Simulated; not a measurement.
# P8Rb2As2, a composed functional: a self-consistent calculation at fixed positions

Program: an electronic-structure code (development build), plane waves with its own PAW datasets. The cell is a known structure type with other elements put in, at an estimated volume. It was generated, and needn't be a real material.

## Input

Lengths are in Å, energies in eV and positions fractional. Keys for the starting density, mixing and convergence are left out.

```yaml
crystal:
  lattice:
    - [7.097571, 0.0, 0.0]
    - [0.0, 5.242321, 0.0]
    - [-3.411, 0.0, 8.476565]
  atoms:
    - { symbol: P, position: [0.5457, 0.956, 0.704] }
    - { symbol: P, position: [0.4543, 0.456, 0.296] }
    - { symbol: Rb, position: [0.09711, 0.7934, 0.78213] }
    - { symbol: Rb, position: [0.90289, 0.2934, 0.21787] }
    - { symbol: P, position: [0.494, 0.3642, 0.8738] }
    - { symbol: P, position: [0.506, 0.8642, 0.1262] }
    - { symbol: As, position: [0.54168, 0.2912, 0.68915] }
    - { symbol: As, position: [0.45832, 0.7912, 0.31085] }
    - { symbol: P, position: [0.8398, 0.315, 0.8337] }
    - { symbol: P, position: [0.1602, 0.815, 0.1663] }
    - { symbol: P, position: [0.2339, 0.283, 0.5867] }
    - { symbol: P, position: [0.7661, 0.783, 0.4133] }
kpoints:
  mp_grid: { grid: [3, 4, 2], shift: [0.0, 0.5, 0.5] }
magnetization:
  spin_polarized: false
scf:
  occupations: { method: fermi_dirac }
  lower_state_search: "off"
hamiltonian:
  pseudopotentials: { kind: paw }
  xc: { exchange: rpw86, correlation: none }
basis:
  ecutwfc: 420
```

## Result

- Free energy: -22196.1433 eV per cell, -1849.6786 eV per atom (its zero depends on the PAW datasets)
- Energy extrapolated to zero smearing: -22196.0184 eV per cell
- Valence electrons: 88
- k-points at the start of the run: 6
- Spin: not polarised

Electrons near each atom are the smooth valence density's integral over a sphere (radii in Å: P 1.39, Rb 1.40, As 1.40). The spheres may overlap, only waves up to 11 Å⁻¹ are summed, and the values aren't ionic charges.

| Atom | Electrons |
|---|---|
| P 1 | 5.53 |
| P 2 | 5.53 |
| Rb 3 | 7.47 |
| Rb 4 | 7.47 |
| P 5 | 5.00 |
| P 6 | 5.00 |
| As 7 | 16.17 |
| As 8 | 16.17 |
| P 9 | 4.65 |
| P 10 | 4.65 |
| P 11 | 4.64 |
| P 12 | 4.64 |

Long-wave Fourier components of the smooth valence density, as its integral over the cell times exp(-iG·r), in electrons:

| h k l | d, Å | Re | Im |
|---|---|---|---|
| 0 0 1 | 8.477 | -6.75 | 0.00 |
| 1 0 0 | 6.585 | -24.6 | 0.00 |
| 1 0 -1 | 6.509 | 12.1 | 0.00 |
| 0 1 1 | 4.459 | 20.5 | -2.55 |
| 0 1 -1 | 4.459 | -20.5 | 2.55 |
| 1 0 1 | 4.456 | 7.16 | 0.00 |
| 1 0 -2 | 4.386 | 13.5 | 0.00 |
| 0 0 2 | 4.238 | -33.3 | 0.00 |
| 1 1 0 | 4.101 | 10.4 | -2.37 |
| 1 -1 0 | 4.101 | -10.4 | -2.37 |
| 1 1 -1 | 4.083 | 34.2 | -6.34 |
| 1 -1 -1 | 4.083 | -34.2 | -6.34 |
| 2 0 -1 | 3.548 | -19.6 | 0.00 |
| 1 1 1 | 3.395 | -20.7 | 2.56 |

This state isn't known to be the ground state.
